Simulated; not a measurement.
# Ca2Al4, PBEsol: a self-consistent calculation at fixed positions

Program: an electronic-structure code (development build), plane waves with its own PAW datasets. The cell is strained, with displaced atoms. It was generated, and needn't be a real material.

## Input

Lengths are in Å, energies in eV and positions fractional. Keys for the starting density, mixing and convergence are left out.

```yaml
crystal:
  lattice:
    - [0.08057, 3.99931, 3.961323]
    - [4.038286, -0.012834, 4.054728]
    - [4.015811, 4.07024, 0.009641]
  atoms:
    - { symbol: Ca, position: [0.121583, 0.128296, 0.124871] }
    - { symbol: Ca, position: [0.86144, 0.88206, 0.868518] }
    - { symbol: Al, position: [0.503674, 0.486453, 0.502991] }
    - { symbol: Al, position: [0.990072, 0.505569, 0.501033] }
    - { symbol: Al, position: [0.488267, 0.496061, 0.010755] }
    - { symbol: Al, position: [0.484441, 0.017004, 0.492523] }
kpoints:
  mp_grid: { grid: [4, 4, 4], shift: [0.5, 0.0, 0.5] }
magnetization:
  spin_polarized: false
scf:
  occupations: { method: fermi_dirac }
  lower_state_search: "off"
hamiltonian:
  pseudopotentials: { kind: paw }
  xc: pbesol
basis:
  ecutwfc: 420
```

## Result

- Free energy: -5687.5948 eV per cell, -947.9325 eV per atom (its zero depends on the PAW datasets)
- Energy extrapolated to zero smearing: -5687.5478 eV per cell
- Valence electrons: 32
- k-points at the start of the run: 32
- Spin: not polarised

Electrons near each atom are the smooth valence density's integral over a sphere (radii in Å: Ca 1.40, Al 1.40). The spheres may overlap, only waves up to 11 Å⁻¹ are summed, and the values aren't ionic charges.

| Atom | Electrons |
|---|---|
| Ca 1 | 8.51 |
| Ca 2 | 8.50 |
| Al 3 | 2.04 |
| Al 4 | 2.05 |
| Al 5 | 2.04 |
| Al 6 | 2.04 |

Long-wave Fourier components of the smooth valence density, as the integral over the cell of the density times exp(-iG·r), in electrons:

| h k l | d, Å | Re | Im |
|---|---|---|---|
| 0 1 0 | 4.680 | 7.60 | -0.65 |
| 1 1 1 | 4.660 | -7.89 | -0.39 |
| 0 0 1 | 4.644 | 7.26 | 0.07 |
| 1 0 0 | 4.536 | 7.12 | 0.41 |
| 1 0 1 | 4.040 | -0.72 | 0.00 |
| 1 1 0 | 4.002 | -0.28 | 0.18 |
| 0 1 1 | 3.985 | -0.12 | 0.16 |
| 0 1 -1 | 2.874 | 10.7 | -0.51 |
| 1 2 1 | 2.861 | -10.7 | -0.10 |
| 1 1 2 | 2.859 | -10.6 | -0.71 |
| 1 -1 0 | 2.816 | 10.5 | 0.76 |
| 2 1 1 | 2.813 | -10.4 | -1.05 |
| 1 0 -1 | 2.788 | 10.5 | 0.27 |
| 1 0 2 | 2.450 | -7.13 | -0.66 |

This state isn't known to be the ground state.
